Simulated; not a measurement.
# La2Se4V2O2, PBEsol with spin-orbit coupling: a self-consistent calculation at fixed positions

Program: an electronic-structure code (development build), plane waves with its own PAW datasets. The cell is strained, with displaced atoms. It was generated, and needn't be a real material.

## Input

Lengths are in Å, energies in eV and positions fractional. Keys for the starting density, mixing and convergence are left out.

```yaml
crystal:
  lattice:
    - [-0.019968, 3.843117, -0.070498]
    - [5.734094, -1.951652, -0.133136]
    - [0.270174, 0.152912, -8.505115]
  atoms:
    - { symbol: La, position: [0.214181, 0.455711, 0.798978] }
    - { symbol: La, position: [0.779418, 0.541274, 0.192603] }
    - { symbol: Se, position: [0.945453, 0.905607, 0.801087] }
    - { symbol: Se, position: [0.047923, 0.093076, 0.206399] }
    - { symbol: Se, position: [0.644943, 0.286372, 0.535975] }
    - { symbol: Se, position: [0.363208, 0.726653, 0.465649] }
    - { symbol: V, position: [0.500036, 0.004008, 0.002684] }
    - { symbol: V, position: [0.004125, 0.998618, 0.499158] }
    - { symbol: O, position: [0.652907, 0.325412, 0.947376] }
    - { symbol: O, position: [0.337589, 0.676227, 0.050281] }
kpoints:
  mp_grid: { grid: [5, 3, 2], shift: [0.5, 0.0, 0.0] }
magnetization:
  noncollinear: true
  spin_orbit: true
scf:
  occupations: { method: methfessel_paxton, width: 0.1004 }
hamiltonian:
  pseudopotentials: { kind: paw_fr }
  xc: pbesol
basis:
  ecutwfc: 420
```

## Result

- Free energy: -40935.8138 eV per cell, -4093.5814 eV per atom (its zero depends on the PAW datasets)
- Energy extrapolated to zero smearing: -40935.8118 eV per cell
- Valence electrons: 124
- k-points at the start of the run: 16
- Spin: spinor wavefunctions, with every site's spin moment under 0.01 μB

Electrons near each atom are the smooth valence density's integral over a sphere (radii in Å: La 1.40, Se 1.40, V 1.40, O 0.95). The spheres may overlap, only waves up to 11 Å⁻¹ are summed, and the values aren't ionic charges.

| Atom | Electrons |
|---|---|
| La 1 | 8.25 |
| La 2 | 8.26 |
| Se 3 | 15.14 |
| Se 4 | 15.15 |
| Se 5 | 15.14 |
| Se 6 | 15.15 |
| V 7 | 12.64 |
| V 8 | 12.20 |
| O 9 | 5.72 |
| O 10 | 5.71 |

Long-wave Fourier components of the smooth valence density, as its integral over the cell times exp(-iG·r), in electrons:

| h k l | d, Å | Re | Im |
|---|---|---|---|
| 0 0 1 | 8.489 | -3.56 | -0.07 |
| 0 1 0 | 5.716 | 20.4 | 0.01 |
| 0 1 1 | 4.882 | 0.49 | -0.96 |
| 0 1 -1 | 4.612 | 4.50 | 0.72 |
| 0 0 2 | 4.245 | 20.7 | 0.13 |
| 1 -1 0 | 3.654 | 3.61 | -0.59 |
| 1 0 0 | 3.628 | 4.42 | 0.52 |
| 0 1 2 | 3.513 | -8.68 | 2.01 |
| 1 0 1 | 3.403 | -5.93 | 0.18 |
| 1 -1 1 | 3.376 | 2.45 | -0.11 |
| 1 -1 -1 | 3.338 | -4.37 | -0.10 |
| 0 1 -2 | 3.312 | 11.8 | -0.64 |
| 1 0 -1 | 3.272 | 3.63 | 0.35 |
| 0 2 0 | 2.858 | 5.72 | 1.58 |

A later search on this cell and these settings reached a state 84 meV per atom lower, so the state above isn't the ground state.
